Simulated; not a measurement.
# Ru2Al2, PBE: a self-consistent calculation at fixed positions

Program: an electronic-structure code (development build), plane waves with its own PAW datasets. The cell is strained, with displaced atoms. It was generated, and needn't be a real material.

## Input

Lengths are in Å, energies in eV and positions fractional. Keys for the starting density, mixing and convergence are left out.

```yaml
crystal:
  lattice:
    - [5.936862, -0.005285, 0.033919]
    - [-0.002642, 3.093525, 0.040946]
    - [0.016959, 0.040946, 2.980926]
  atoms:
    - { symbol: Ru, position: [0.256304, 0.545682, 0.571681] }
    - { symbol: Ru, position: [0.743748, 0.54704, 0.534699] }
    - { symbol: Al, position: [0.002333, 0.046825, 0.971136] }
    - { symbol: Al, position: [0.487232, 0.844064, 0.040556] }
kpoints:
  mp_grid: { grid: [3, 6, 6], shift: [0.0, 0.0, 0.5] }
magnetization:
  spin_polarized: false
scf:
  occupations: { method: fermi_dirac, width: 0.0111 }
  lower_state_search: "off"
hamiltonian:
  pseudopotentials: { kind: paw }
  xc: pbe
basis:
  ecutwfc: 420
```

## Result

- Free energy: -12832.9821 eV per cell, -3208.2455 eV per atom (its zero depends on the PAW datasets)
- Energy extrapolated to zero smearing: -12832.9808 eV per cell
- Valence electrons: 38
- k-points at the start of the run: 54
- Spin: not polarised

Electrons near each atom are the smooth valence density's integral over a sphere (radii in Å: Ru 1.40, Al 1.40). The spheres may overlap, only waves up to 11 Å⁻¹ are summed, and the values aren't ionic charges.

| Atom | Electrons |
|---|---|
| Ru 1 | 15.57 |
| Ru 2 | 15.41 |
| Al 3 | 2.59 |
| Al 4 | 3.25 |

Long-wave Fourier components of the smooth valence density, as its integral over the cell times exp(-iG·r), in electrons:

| h k l | d, Å | Re | Im |
|---|---|---|---|
| 1 0 0 | 5.937 | -1.12 | -0.20 |
| 0 1 0 | 3.093 | -18.2 | 6.20 |
| 0 0 1 | 2.980 | -17.1 | 6.34 |
| 2 0 0 | 2.968 | -18.1 | 0.09 |
| 1 -1 0 | 2.745 | 0.88 | 0.69 |
| 1 1 0 | 2.741 | 0.81 | -0.65 |
| 1 0 1 | 2.676 | 2.56 | -0.76 |
| 1 0 -1 | 2.651 | -1.25 | -0.61 |
| 0 1 1 | 2.175 | 10.5 | -7.64 |
| 2 -1 0 | 2.144 | 12.1 | 3.67 |
| 2 1 0 | 2.139 | 12.0 | -3.69 |
| 0 1 -1 | 2.118 | 12.4 | 0.50 |
| 2 0 1 | 2.115 | 11.5 | -4.04 |
| 2 0 -1 | 2.091 | 11.5 | 4.01 |

This state isn't known to be the ground state.
